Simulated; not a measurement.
# Nb2P2S2, PBE: a self-consistent calculation at fixed positions

Program: an electronic-structure code (development build), plane waves with its own PAW datasets. The cell is strained, with displaced atoms. It was generated, and needn't be a real material.

## Input

Lengths are in Å, energies in eV and positions fractional. Keys for the starting density, mixing and convergence are left out.

```yaml
crystal:
  lattice:
    - [-0.019715, -0.013896, 4.711479]
    - [3.402648, 0.010965, -0.014345]
    - [1.730126, 5.942021, -2.380381]
  atoms:
    - { symbol: Nb, position: [0.671139, 0.809333, 0.268039] }
    - { symbol: Nb, position: [0.406837, 0.154217, 0.72499] }
    - { symbol: P, position: [0.28881, 0.497478, 0.010341] }
    - { symbol: P, position: [0.759639, 0.504949, 0.016964] }
    - { symbol: S, position: [0.174443, 0.800201, 0.403843] }
    - { symbol: S, position: [0.814551, 0.262277, 0.583546] }
kpoints:
  mp_grid: { grid: [4, 6, 3], shift: [0.0, 0.0, 0.5] }
magnetization:
  spin_polarized: false
scf:
  occupations: { method: fermi_dirac }
  lower_state_search: "off"
hamiltonian:
  pseudopotentials: { kind: paw }
  xc: pbe
basis:
  ecutwfc: 420
```

## Result

- Free energy: -12423.2295 eV per cell, -2070.5383 eV per atom (its zero depends on the PAW datasets)
- Energy extrapolated to zero smearing: -12423.1751 eV per cell
- Valence electrons: 48
- k-points at the start of the run: 38
- Spin: not polarised

Electrons near each atom are the smooth valence density's integral over a sphere (radii in Å: Nb 1.40, P 1.39, S 1.32). The spheres may overlap, only waves up to 11 Å⁻¹ are summed, and the values aren't ionic charges.

| Atom | Electrons |
|---|---|
| Nb 1 | 11.91 |
| Nb 2 | 11.45 |
| P 3 | 4.88 |
| P 4 | 5.09 |
| S 5 | 5.67 |
| S 6 | 5.65 |

Long-wave Fourier components of the smooth valence density, as its integral over the cell times exp(-iG·r), in electrons:

| h k l | d, Å | Re | Im |
|---|---|---|---|
| 0 0 1 | 5.929 | -3.39 | -1.07 |
| 1 0 -1 | 4.387 | -11.2 | 3.20 |
| 1 0 0 | 4.370 | -9.27 | 3.30 |
| 0 1 1 | 3.276 | 10.4 | 1.65 |
| 0 1 0 | 3.265 | 3.31 | 0.77 |
| 1 0 -2 | 3.037 | 7.15 | -3.21 |
| 1 0 1 | 3.019 | 6.11 | -2.72 |
| 0 0 2 | 2.965 | -7.27 | -0.99 |
| 1 -1 -1 | 2.769 | -6.26 | 5.42 |
| 1 1 0 | 2.748 | -7.29 | 0.81 |
| 0 1 2 | 2.587 | -13.2 | -0.45 |
| 0 1 -1 | 2.571 | -15.1 | -0.58 |
| 1 -1 -2 | 2.518 | -3.50 | -0.18 |
| 1 -1 0 | 2.501 | 0.79 | -2.09 |

This state isn't known to be the ground state.
